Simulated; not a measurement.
# Ni2I4V2Se2, LDA: a self-consistent calculation at fixed positions

Program: an electronic-structure code (development build), plane waves with its own PAW datasets. The cell is a stack of two films. It was generated, and needn't be a real material.

## Input

Lengths are in Å, energies in eV and positions fractional. Keys for the starting density, mixing and convergence are left out.

```yaml
crystal:
  lattice:
    - [6.390531, 0.096538, -0.189306]
    - [0.597382, 3.792824, -0.096027]
    - [-0.313224, -0.233343, 10.684688]
  atoms:
    - { symbol: Ni, position: [0.296984, 0.707263, 0.198456] }
    - { symbol: Ni, position: [0.390137, 0.251334, 0.542106] }
    - { symbol: I, position: [0.000569, 0.345162, 0.100715] }
    - { symbol: I, position: [0.122425, 0.776076, 0.434416] }
    - { symbol: I, position: [0.56266, 0.051826, 0.261023] }
    - { symbol: I, position: [0.725508, 0.469006, 0.593288] }
    - { symbol: V, position: [0.574587, 0.1317, 0.740847] }
    - { symbol: V, position: [0.061316, 0.09519, 0.783328] }
    - { symbol: Se, position: [0.815058, 0.579965, 0.849335] }
    - { symbol: Se, position: [0.308346, 0.128911, 0.989905] }
kpoints:
  mp_grid: { grid: [3, 5, 2], shift: [0.0, 0.0, 0.5] }
magnetization:
  spin_polarized: false
scf:
  occupations: { method: cold, width: 0.0947 }
  lower_state_search: "off"
hamiltonian:
  pseudopotentials: { kind: paw }
  xc: lda
basis:
  ecutwfc: 420
```

## Result

- Free energy: -57451.6375 eV per cell, -5745.1637 eV per atom (its zero depends on the PAW datasets)
- Energy extrapolated to zero smearing: -57451.6393 eV per cell
- Valence electrons: 162
- k-points at the start of the run: 15
- Spin: not polarised

Electrons near each atom are the smooth valence density's integral over a sphere (radii in Å: Ni 1.38, I 1.40, V 1.40, Se 1.40). The spheres may overlap, only waves up to 11 Å⁻¹ are summed, and the values aren't ionic charges.

| Atom | Electrons |
|---|---|
| Ni 1 | 17.50 |
| Ni 2 | 17.47 |
| I 3 | 15.16 |
| I 4 | 15.06 |
| I 5 | 15.12 |
| I 6 | 15.22 |
| V 7 | 12.12 |
| V 8 | 11.88 |
| Se 9 | 15.17 |
| Se 10 | 15.04 |

Long-wave Fourier components of the smooth valence density, as its integral over the cell times exp(-iG·r), in electrons:

| h k l | d, Å | Re | Im |
|---|---|---|---|
| 0 0 1 | 10.664 | -1.48 | 2.74 |
| 1 0 0 | 6.292 | -7.42 | -16.1 |
| 1 0 -1 | 5.545 | 45.5 | -9.67 |
| 0 0 2 | 5.332 | -5.26 | -13.9 |
| 1 0 1 | 5.301 | -12.4 | 0.43 |
| 1 0 -2 | 4.175 | 12.5 | -32.2 |
| 1 0 2 | 3.969 | 3.71 | -6.40 |
| 0 1 0 | 3.781 | 2.86 | -20.2 |
| 0 1 -1 | 3.611 | -17.8 | 1.50 |
| 0 0 3 | 3.555 | -28.7 | 8.77 |
| 0 1 1 | 3.518 | 25.3 | -7.90 |
| 1 1 0 | 3.513 | -14.3 | -5.37 |
| 1 1 -1 | 3.405 | -29.3 | -15.8 |
| 1 1 1 | 3.272 | -5.43 | -37.5 |

This state isn't known to be the ground state.
